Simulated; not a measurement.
# Br4Cu4Se4Hg4, r2SCAN: a self-consistent calculation at fixed positions

Program: an electronic-structure code (development build), plane waves with its own PAW datasets. The cell is a slab in vacuum. It was generated, and needn't be a real material.

## Input

Lengths are in Å, energies in eV and positions fractional. Keys for the starting density, mixing and convergence are left out.

```yaml
crystal:
  lattice:
    - [10.029423, 0.0, 0.0]
    - [0.033018, 4.445342, 0.0]
    - [0.0, 0.0, 24.48633604]
  atoms:
    - { symbol: Br, position: [0.232978, 0.009384, 0.52778746] }
    - { symbol: Br, position: [0.720595, 0.043205, 0.55879809] }
    - { symbol: Cu, position: [0.072906, 0.99179, 0.43451235] }
    - { symbol: Cu, position: [0.397177, 0.011229, 0.43614835] }
    - { symbol: Cu, position: [0.56654, 0.055628, 0.65085882] }
    - { symbol: Cu, position: [0.869283, 0.037828, 0.65286763] }
    - { symbol: Br, position: [0.241362, 0.01914, 0.36047951] }
    - { symbol: Br, position: [0.737177, 0.018239, 0.34713238] }
    - { symbol: Se, position: [0.981803, 0.535274, 0.64705161] }
    - { symbol: Se, position: [0.464877, 0.532202, 0.64618059] }
    - { symbol: Se, position: [0.495345, 0.510443, 0.44362392] }
    - { symbol: Se, position: [0.975522, 0.504623, 0.44382] }
    - { symbol: Hg, position: [0.213218, 0.535649, 0.65138732] }
    - { symbol: Hg, position: [0.736472, 0.501611, 0.43908876] }
    - { symbol: Hg, position: [0.981835, 0.525079, 0.54649617] }
    - { symbol: Hg, position: [0.478307, 0.521323, 0.54388986] }
kpoints:
  mp_grid: { grid: [2, 4, 1], shift: [0.5, 0.5, 0.0] }
magnetization:
  spin_polarized: false
scf:
  occupations: { method: fermi_dirac }
  lower_state_search: "off"
hamiltonian:
  pseudopotentials: { kind: paw }
  xc: r2scan
efield:
  axis: 3
  dipole_correction: true
  amplitude: -0.209
basis:
  ecutwfc: 500
```

## Result

- Free energy: -114921.8676 eV per cell, -7182.6167 eV per atom (its zero depends on the PAW datasets)
- Energy extrapolated to zero smearing: -114921.7602 eV per cell
- Valence electrons: 248
- k-points at the start of the run: 4
- Spin: not polarised

Electrons near each atom are the smooth valence density's integral over a sphere (radii in Å: Br 1.40, Cu 1.40, Se 1.40, Hg 1.40). The spheres may overlap, only waves up to 11 Å⁻¹ are summed, and the values aren't ionic charges.

| Atom | Electrons |
|---|---|
| Br 1 | 6.04 |
| Br 2 | 6.03 |
| Cu 3 | 18.35 |
| Cu 4 | 18.39 |
| Cu 5 | 18.28 |
| Cu 6 | 18.21 |
| Br 7 | 6.05 |
| Br 8 | 5.95 |
| Se 9 | 15.29 |
| Se 10 | 15.15 |
| Se 11 | 15.19 |
| Se 12 | 15.17 |
| Hg 13 | 18.68 |
| Hg 14 | 18.64 |
| Hg 15 | 18.61 |
| Hg 16 | 18.60 |

Long-wave Fourier components of the smooth valence density, as the integral over the cell of the density times exp(-iG·r), in electrons:

| h k l | d, Å | Re | Im |
|---|---|---|---|
| 0 0 1 | 24.486 | -195 | 42.7 |
| 0 0 2 | 12.243 | 76.3 | -37.5 |
| 1 0 0 | 10.029 | -0.30 | 2.07 |
| 1 0 1 | 9.281 | -0.90 | -0.43 |
| 1 0 -1 | 9.281 | 2.12 | -1.13 |
| 0 0 3 | 8.162 | 24.8 | -18.8 |
| 1 0 2 | 7.758 | 1.68 | -1.74 |
| 1 0 -2 | 7.758 | -3.99 | -1.88 |
| 1 0 3 | 6.331 | -1.72 | 2.26 |
| 1 0 -3 | 6.331 | 4.19 | 4.14 |
| 0 0 4 | 6.122 | -52.7 | 81.8 |
| 1 0 4 | 5.225 | 0.18 | -0.97 |
| 1 0 -4 | 5.225 | -1.78 | -3.22 |
| 2 0 0 | 5.015 | 58.6 | 14.8 |

This state isn't known to be the ground state.
